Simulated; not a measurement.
# Be8C3N4, r2SCAN: a self-consistent calculation at fixed positions

Program: an electronic-structure code (development build), plane waves with its own PAW datasets. The cell is a known structure type with other elements put in, at an estimated volume. It was generated, and needn't be a real material.

## Input

Lengths are in Å, energies in eV and positions fractional. Keys for the starting density, mixing and convergence are left out.

```yaml
crystal:
  lattice:
    - [2.852657, 0.0, 0.0]
    - [-1.426328, 2.470475, 0.0]
    - [0.0, -1.646981, 16.311048]
  atoms:
    - { symbol: Be, position: [0.6852, 0.3704, 0.0556] }
    - { symbol: Be, position: [0.2268, 0.4536, 0.6804] }
    - { symbol: C, position: [0.1898, 0.3796, 0.5694] }
    - { symbol: Be, position: [0.9365, 0.873, 0.8095] }
    - { symbol: Be, position: [0.0633, 0.1266, 0.1899] }
    - { symbol: "N", position: [0.7212, 0.4424, 0.1636] }
    - { symbol: Be, position: [0.8522, 0.7044, 0.5566] }
    - { symbol: C, position: [0.8112, 0.6224, 0.4336] }
    - { symbol: Be, position: [0.315, 0.63, 0.945] }
    - { symbol: "N", position: [0.2788, 0.5576, 0.8364] }
    - { symbol: Be, position: [0.1494, 0.2988, 0.4482] }
    - { symbol: "N", position: [0.0993, 0.1986, 0.2979] }
    - { symbol: C, position: [0.0, 0.0, 0.0] }
    - { symbol: "N", position: [0.9005, 0.801, 0.7015] }
    - { symbol: Be, position: [0.7752, 0.5504, 0.3256] }
kpoints:
  mp_grid: { grid: [7, 7, 2], shift: [0.0, 0.5, 0.0] }
magnetization:
  spin_polarized: false
scf:
  occupations: { method: gaussian, width: 0.1261 }
  lower_state_search: "off"
hamiltonian:
  pseudopotentials: { kind: paw }
  xc: r2scan
basis:
  ecutwfc: 500
```

## Result

- Free energy: -3036.5869 eV per cell, -202.4391 eV per atom (its zero depends on the PAW datasets)
- Energy extrapolated to zero smearing: -3036.5556 eV per cell
- Valence electrons: 48
- k-points at the start of the run: 32
- Spin: not polarised

Electrons near each atom are the smooth valence density's integral over a sphere (radii in Å: Be 1.31, C 1.06, N 1.02). The spheres may overlap, only waves up to 11 Å⁻¹ are summed, and the values aren't ionic charges.

| Atom | Electrons |
|---|---|
| Be 1 | 2.80 |
| Be 2 | 3.73 |
| C 3 | 3.95 |
| Be 4 | 3.60 |
| Be 5 | 3.61 |
| N 6 | 4.96 |
| Be 7 | 3.62 |
| C 8 | 3.96 |
| Be 9 | 2.80 |
| N 10 | 4.96 |
| Be 11 | 3.61 |
| N 12 | 4.93 |
| C 13 | 3.88 |
| N 14 | 4.98 |
| Be 15 | 3.60 |

Long-wave Fourier components of the smooth valence density, as its integral over the cell times exp(-iG·r), in electrons:

| h k l | d, Å | Re | Im |
|---|---|---|---|
| 0 0 1 | 16.311 | -1.36 | 0.14 |
| 0 0 2 | 8.155 | -3.00 | -0.14 |
| 0 0 3 | 5.437 | -0.33 | -0.01 |
| 0 0 4 | 4.078 | 0.87 | 0.08 |
| 0 0 5 | 3.262 | 1.34 | -0.11 |
| 0 0 6 | 2.719 | 7.07 | 0.15 |
| 1 -1 0 | 2.467 | 7.58 | -0.01 |
| 0 1 -1 | 2.467 | 7.57 | -0.01 |
| 1 0 0 | 2.467 | 7.58 | 0.01 |
| 1 -1 1 | 2.458 | -5.00 | 0.04 |
| 0 1 0 | 2.458 | -5.01 | 0.04 |
| 1 0 -1 | 2.458 | -5.00 | -0.04 |
| 1 0 1 | 2.422 | 1.66 | -0.02 |
| 1 -1 -1 | 2.422 | 1.66 | 0.02 |

This state isn't known to be the ground state.
